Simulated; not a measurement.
# Y2Cl2Cr2O8, r2SCAN: a self-consistent calculation at fixed positions

Program: an electronic-structure code (development build), plane waves with its own PAW datasets. The cell is a known structure type with other elements put in, at an estimated volume. It was generated, and needn't be a real material.

## Input

Lengths are in Å, energies in eV and positions fractional. Keys for the starting density, mixing and convergence are left out.

```yaml
crystal:
  lattice:
    - [5.0178597, 3.54872428, 0.0]
    - [5.0178597, -3.54872428, 0.0]
    - [1.97686937, 0.0, -6.41394976]
  atoms:
    - { symbol: "Y", position: [0.22105, 0.22105, 0.88962] }
    - { symbol: "Y", position: [0.77895, 0.77895, 0.11038] }
    - { symbol: Cl, position: [0.00979, 0.00979, 0.23778] }
    - { symbol: Cl, position: [0.99021, 0.99021, 0.76222] }
    - { symbol: Cr, position: [0.36315, 0.36315, 0.2692] }
    - { symbol: Cr, position: [0.63685, 0.63685, 0.7308] }
    - { symbol: O, position: [0.2958, 0.2958, 0.5338] }
    - { symbol: O, position: [0.7042, 0.7042, 0.4662] }
    - { symbol: O, position: [0.4583, 0.4583, 0.797] }
    - { symbol: O, position: [0.5417, 0.5417, 0.203] }
    - { symbol: O, position: [0.50958, 0.88778, 0.8468] }
    - { symbol: O, position: [0.11222, 0.49042, 0.1532] }
    - { symbol: O, position: [0.49042, 0.11222, 0.1532] }
    - { symbol: O, position: [0.88778, 0.50958, 0.8468] }
kpoints:
  mp_grid: { grid: [3, 3, 3], shift: [0.5, 0.5, 0.0] }
magnetization:
  spin_polarized: false
scf:
  occupations: { method: fermi_dirac }
  lower_state_search: "off"
hamiltonian:
  pseudopotentials: { kind: paw }
  xc: r2scan
basis:
  ecutwfc: 500
```

## Result

- Free energy: -21213.9350 eV per cell, -1515.2811 eV per atom (its zero depends on the PAW datasets)
- Energy extrapolated to zero smearing: -21213.9333 eV per cell
- Valence electrons: 112
- k-points at the start of the run: 10
- Spin: not polarised

Electrons near each atom are the smooth valence density's integral over a sphere (radii in Å: Y 1.40, Cl 1.28, Cr 1.40, O 0.95). The spheres may overlap, only waves up to 11 Å⁻¹ are summed, and the values aren't ionic charges.

| Atom | Electrons |
|---|---|
| Y 1 | 8.88 |
| Y 2 | 8.88 |
| Cl 3 | 6.28 |
| Cl 4 | 6.28 |
| Cr 5 | 15.49 |
| Cr 6 | 15.49 |
| O 7 | 5.64 |
| O 8 | 5.64 |
| O 9 | 5.65 |
| O 10 | 5.65 |
| O 11 | 5.69 |
| O 12 | 5.69 |
| O 13 | 5.69 |
| O 14 | 5.69 |

Long-wave Fourier components of the smooth valence density, as its integral over the cell times exp(-iG·r), in electrons:

| h k l | d, Å | Re | Im |
|---|---|---|---|
| 0 0 1 | 6.414 | 16.7 | 0.00 |
| 0 1 0 | 5.705 | -17.4 | 0.00 |
| 1 0 0 | 5.705 | -17.4 | 0.00 |
| 1 1 0 | 4.795 | -23.7 | 0.00 |
| 0 1 1 | 4.690 | -6.36 | 0.00 |
| 1 0 1 | 4.690 | -6.36 | 0.00 |
| 1 1 1 | 4.534 | 20.4 | 0.00 |
| 0 1 -1 | 3.934 | 12.2 | 0.00 |
| 1 0 -1 | 3.934 | 12.2 | 0.00 |
| 1 -1 0 | 3.549 | 46.3 | 0.00 |
| 1 1 -1 | 3.391 | -30.5 | 0.00 |
| 0 0 2 | 3.207 | -29.6 | 0.00 |
| 1 1 2 | 3.125 | -5.75 | 0.00 |
| 1 -1 1 | 3.105 | -7.01 | 0.00 |

This state isn't known to be the ground state.
